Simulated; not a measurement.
# BaMnO3, PBE with spin-orbit coupling: a self-consistent calculation at fixed positions

Program: an electronic-structure code (development build), plane waves with its own PAW datasets. The cell is a known structure type with other elements put in, at an estimated volume. It was generated, and needn't be a real material.

## Input

Lengths are in Å, energies in eV and positions fractional. Keys for the starting density, mixing and convergence are left out.

```yaml
crystal:
  lattice:
    - [3.975806, 0.0, 0.0]
    - [0.0, 3.975806, 0.0]
    - [0.0, 0.0, 3.975806]
  atoms:
    - { symbol: Ba, position: [0.5, 0.5, 0.5] }
    - { symbol: Mn, position: [0.0, 0.0, 0.0], spin: 4.5, spin_axis: [-0.18134, -0.93176, -0.31454] }
    - { symbol: O, position: [0.0, 0.0, 0.5] }
    - { symbol: O, position: [0.5, 0.0, 0.0] }
    - { symbol: O, position: [0.0, 0.5, 0.0] }
kpoints:
  mp_grid: { grid: [5, 5, 5], shift: [0.5, 0.5, 0.5] }
magnetization:
  noncollinear: true
  spin_orbit: true
scf:
  occupations: { method: fermi_dirac }
hamiltonian:
  pseudopotentials: { kind: paw_fr }
  xc: pbe
basis:
  ecutwfc: 420
```

## Result

- Free energy: -11558.8885 eV per cell, -2311.7777 eV per atom (its zero depends on the PAW datasets)
- Energy extrapolated to zero smearing: -11558.8592 eV per cell
- Valence electrons: 43
- k-points at the start of the run: 63
- Spin: spinor wavefunctions
- Total spin moment of the cell: about (-0.6, -2.8, -0.9) μB

Electrons near each atom are the smooth valence density's integral over a sphere (radii in Å: Ba 1.40, Mn 1.40, O 0.95). The spheres may overlap, only waves up to 11 Å⁻¹ are summed, and the values aren't ionic charges. The spin moments are the program's own, under a smooth weight round each atom that overlaps its neighbours', so an atom can show some of a neighbour's spin and they needn't add up to the total.

| Atom | Electrons | Spin moment (x, y, z), μB |
|---|---|---|
| Ba 1 | 7.45 | 0.00, -0.01, 0.00 |
| Mn 2 | 15.02 | -0.47, -2.44, -0.82 |
| O 3 | 5.64 | -0.05, -0.24, -0.08 |
| O 4 | 5.64 | -0.05, -0.24, -0.08 |
| O 5 | 5.64 | -0.05, -0.24, -0.08 |

Long-wave Fourier components of the smooth valence density, as the integral over the cell of the density times exp(-iG·r), in electrons:

| h k l | d, Å | Re | Im |
|---|---|---|---|
| 0 0 1 | 3.976 | 11.6 | 0.00 |
| 0 1 0 | 3.976 | 11.6 | 0.00 |
| 1 0 0 | 3.976 | 11.6 | 0.00 |
| 0 1 1 | 2.811 | 8.49 | 0.00 |
| 0 1 -1 | 2.811 | 8.49 | 0.00 |
| 1 0 1 | 2.811 | 8.49 | 0.00 |
| 1 0 -1 | 2.811 | 8.49 | 0.00 |
| 1 1 0 | 2.811 | 8.49 | 0.00 |
| 1 -1 0 | 2.811 | 8.49 | 0.00 |
| 1 1 1 | 2.295 | -4.02 | 0.00 |
| 1 1 -1 | 2.295 | -4.02 | 0.00 |
| 1 -1 1 | 2.295 | -4.02 | 0.00 |
| 1 -1 -1 | 2.295 | -4.02 | 0.00 |
| 0 0 2 | 1.988 | 17.2 | 0.00 |

This state isn't known to be the ground state.
